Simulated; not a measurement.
# Cu2CaYSi2, PBE: a self-consistent calculation at fixed positions

Program: an electronic-structure code (development build), plane waves with its own PAW datasets. The cell is a crystal's, with a point defect. It was generated, and needn't be a real material.

## Input

Lengths are in Å, energies in eV and positions fractional. Keys for the starting density, mixing and convergence are left out.

```yaml
crystal:
  lattice:
    - [4.090991, 0.013493, 0.016315]
    - [-2.03381, 3.457939, -0.074007]
    - [0.029301, -0.136562, 7.749192]
  atoms:
    - { symbol: Cu, position: [0.330667, 0.664624, 0.251555] }
    - { symbol: Cu, position: [0.662906, 0.328185, 0.748161] }
    - { symbol: Ca, position: [0.994359, 0.990578, 0.999188] }
    - { symbol: "Y", position: [0.994063, 0.987718, 0.505923] }
    - { symbol: Si, position: [0.32704, 0.671871, 0.752909] }
    - { symbol: Si, position: [0.693087, 0.34201, 0.249529] }
kpoints:
  mp_grid: { grid: [5, 5, 3], shift: [0.0, 0.5, 0.5] }
magnetization:
  spin_polarized: false
scf:
  occupations: { method: methfessel_paxton, width: 0.0186 }
  lower_state_search: "off"
hamiltonian:
  pseudopotentials: { kind: paw }
  xc: pbe
basis:
  ecutwfc: 420
```

## Result

- Free energy: -20190.5562 eV per cell, -3365.0927 eV per atom (its zero depends on the PAW datasets)
- Energy extrapolated to zero smearing: -20190.5562 eV per cell
- Valence electrons: 67
- k-points at the start of the run: 38
- Spin: not polarised

Electrons near each atom are the smooth valence density's integral over a sphere (radii in Å: Cu 1.40, Ca 1.40, Y 1.40, Si 1.40). The spheres may overlap, only waves up to 11 Å⁻¹ are summed, and the values aren't ionic charges.

| Atom | Electrons |
|---|---|
| Cu 1 | 18.82 |
| Cu 2 | 18.85 |
| Ca 3 | 8.55 |
| Y 4 | 8.86 |
| Si 5 | 3.54 |
| Si 6 | 3.52 |

Long-wave Fourier components of the smooth valence density, as its integral over the cell times exp(-iG·r), in electrons:

| h k l | d, Å | Re | Im |
|---|---|---|---|
| 0 0 1 | 7.745 | -0.97 | 0.40 |
| 0 0 2 | 3.873 | -22.4 | -0.44 |
| 1 0 0 | 3.533 | -4.38 | 0.23 |
| 1 -1 0 | 3.512 | -5.07 | -0.32 |
| 0 1 0 | 3.463 | -4.45 | 0.58 |
| 1 -1 1 | 3.229 | 24.2 | 0.35 |
| 1 0 -1 | 3.229 | 23.9 | 0.42 |
| 0 1 -1 | 3.205 | -23.3 | -0.98 |
| 1 0 1 | 3.200 | -23.0 | -0.49 |
| 1 -1 -1 | 3.168 | -23.1 | -0.09 |
| 0 1 1 | 3.119 | 24.2 | 0.89 |
| 1 -1 2 | 2.635 | 23.4 | -0.60 |
| 0 1 -2 | 2.630 | 23.9 | 1.18 |
| 1 0 -2 | 2.626 | 23.0 | 0.83 |

This state isn't known to be the ground state.
